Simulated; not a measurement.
# AgBr, r2SCAN: a self-consistent calculation at fixed positions

Program: an electronic-structure code (development build), plane waves with its own PAW datasets. The cell matches entry 9008596 of the Crystallography Open Database, at 1.010 times its volume per atom.

## Input

Lengths are in Å, energies in eV and positions fractional. Keys for the starting density, mixing and convergence are left out.

```yaml
crystal:
  lattice:
    - [0.0, 2.89655003, 2.89655003]
    - [2.89655003, 0.0, 2.89655003]
    - [2.89655003, 2.89655003, 0.0]
  atoms:
    - { symbol: Ag, position: [0.0, 0.0, 0.0] }
    - { symbol: Br, position: [0.5, 0.5, 0.5] }
kpoints:
  mp_grid: { grid: [5, 5, 5], shift: [0.0, 0.0, 0.0] }
magnetization:
  spin_polarized: false
scf:
  occupations: { method: cold, width: 0.1542 }
  lower_state_search: "off"
hamiltonian:
  pseudopotentials: { kind: paw }
  xc: r2scan
basis:
  ecutwfc: 500
```

## Result

- Free energy: -10397.7115 eV per cell, -5198.8558 eV per atom (its zero depends on the PAW datasets)
- Energy extrapolated to zero smearing: -10397.7115 eV per cell
- Valence electrons: 26
- k-points at the start of the run: 10
- Spin: not polarised

Electrons near each atom are the smooth valence density's integral over a sphere (radii in Å: Ag 1.40, Br 1.40). The spheres may overlap, only waves up to 11 Å⁻¹ are summed, and the values aren't ionic charges.

| Atom | Electrons |
|---|---|
| Ag 1 | 17.86 |
| Br 2 | 6.11 |

Long-wave Fourier components of the smooth valence density, as its integral over the cell times exp(-iG·r), in electrons:

| h k l | d, Å | Re | Im |
|---|---|---|---|
| 0 0 1 | 3.345 | 10.2 | 0.00 |
| 0 1 0 | 3.345 | 10.2 | 0.00 |
| 1 0 0 | 3.345 | 10.2 | 0.00 |
| 1 1 1 | 3.345 | 10.2 | 0.00 |
| 0 1 1 | 2.897 | 15.0 | 0.00 |
| 1 0 1 | 2.897 | 15.0 | 0.00 |
| 1 1 0 | 2.897 | 15.0 | 0.00 |
| 0 1 -1 | 2.048 | 9.61 | 0.00 |
| 1 0 -1 | 2.048 | 9.61 | 0.00 |
| 1 1 2 | 2.048 | 9.61 | 0.00 |
| 1 2 1 | 2.048 | 9.61 | 0.00 |
| 1 -1 0 | 2.048 | 9.61 | 0.00 |
| 2 1 1 | 2.048 | 9.61 | 0.00 |
| 0 1 2 | 1.747 | 6.67 | 0.00 |

This state isn't known to be the ground state.
